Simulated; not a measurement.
# Ag2In4Eu2P2O8, PBE: a self-consistent calculation at fixed positions

Program: an electronic-structure code (development build), plane waves with its own PAW datasets. The cell is a stack of two films. It was generated, and needn't be a real material.

## Input

Lengths are in Å, energies in eV and positions fractional. Keys for the starting density, mixing and convergence are left out.

```yaml
crystal:
  lattice:
    - [5.913973, 0.006559, 0.007274]
    - [-1.565328, -5.746121, -0.053295]
    - [0.011797, 0.086396, 9.678279]
  atoms:
    - { symbol: Ag, position: [0.916813, 0.35505, 0.109389] }
    - { symbol: Ag, position: [0.714604, 0.519344, 0.330425] }
    - { symbol: In, position: [0.559053, 0.013553, 0.295433] }
    - { symbol: In, position: [0.483552, 0.481947, 0.083384] }
    - { symbol: In, position: [0.078116, 0.889594, 0.14879] }
    - { symbol: In, position: [0.162025, 0.388171, 0.37457] }
    - { symbol: Eu, position: [0.014477, 0.335234, 0.789389] }
    - { symbol: Eu, position: [0.428748, 0.952227, 0.65759] }
    - { symbol: P, position: [0.677037, 0.727031, 0.907433] }
    - { symbol: P, position: [0.804406, 0.574481, 0.520843] }
    - { symbol: O, position: [0.408207, 0.620196, 0.840037] }
    - { symbol: O, position: [0.655982, 0.730467, 0.518623] }
    - { symbol: O, position: [0.737499, 0.978112, 0.831832] }
    - { symbol: O, position: [0.288725, 0.096862, 0.868852] }
    - { symbol: O, position: [0.05242, 0.659041, 0.608833] }
    - { symbol: O, position: [0.166159, 0.188572, 0.563271] }
    - { symbol: O, position: [0.696434, 0.312493, 0.616487] }
    - { symbol: O, position: [0.807176, 0.573923, 0.901862] }
kpoints:
  mp_grid: { grid: [3, 3, 2], shift: [0.5, 0.0, 0.5] }
magnetization:
  spin_polarized: false
scf:
  occupations: { method: fermi_dirac }
  lower_state_search: "off"
hamiltonian:
  pseudopotentials: { kind: paw }
  xc: pbe
basis:
  ecutwfc: 420
```

## Result

- Free energy: -61142.8949 eV per cell, -3396.8275 eV per atom (its zero depends on the PAW datasets)
- Energy extrapolated to zero smearing: -61141.9990 eV per cell
- Valence electrons: 182
- k-points at the start of the run: 9
- Spin: not polarised

Electrons near each atom are the smooth valence density's integral over a sphere (radii in Å: Ag 1.40, In 1.40, Eu 1.40, P 1.39, O 0.95). The spheres may overlap, only waves up to 11 Å⁻¹ are summed, and the values aren't ionic charges.

| Atom | Electrons |
|---|---|
| Ag 1 | 18.04 |
| Ag 2 | 18.64 |
| In 3 | 11.32 |
| In 4 | 11.49 |
| In 5 | 11.28 |
| In 6 | 11.35 |
| Eu 7 | 14.61 |
| Eu 8 | 14.61 |
| P 9 | 8.71 |
| P 10 | 8.55 |
| O 11 | 5.73 |
| O 12 | 5.98 |
| O 13 | 5.79 |
| O 14 | 5.42 |
| O 15 | 5.75 |
| O 16 | 5.49 |
| O 17 | 5.67 |
| O 18 | 6.12 |

Long-wave Fourier components of the smooth valence density, as its integral over the cell times exp(-iG·r), in electrons:

| h k l | d, Å | Re | Im |
|---|---|---|---|
| 0 0 1 | 9.677 | 0.18 | -3.56 |
| 0 1 0 | 5.744 | -26.9 | -12.6 |
| 1 0 0 | 5.704 | 4.76 | 17.8 |
| 0 1 -1 | 4.978 | -2.78 | -22.4 |
| 1 0 -1 | 4.919 | -2.57 | 2.99 |
| 1 0 1 | 4.909 | 24.6 | -0.65 |
| 0 1 1 | 4.901 | -7.58 | 12.8 |
| 0 0 2 | 4.838 | -17.3 | -4.56 |
| 1 -1 0 | 4.718 | -12.5 | -1.53 |
| 1 -1 1 | 4.262 | -9.48 | -2.94 |
| 1 -1 -1 | 4.219 | 19.3 | 14.4 |
| 0 1 -2 | 3.733 | -10.2 | 18.2 |
| 1 0 -2 | 3.694 | 10.7 | 8.58 |
| 1 0 2 | 3.686 | -8.08 | -9.20 |

This state isn't known to be the ground state.
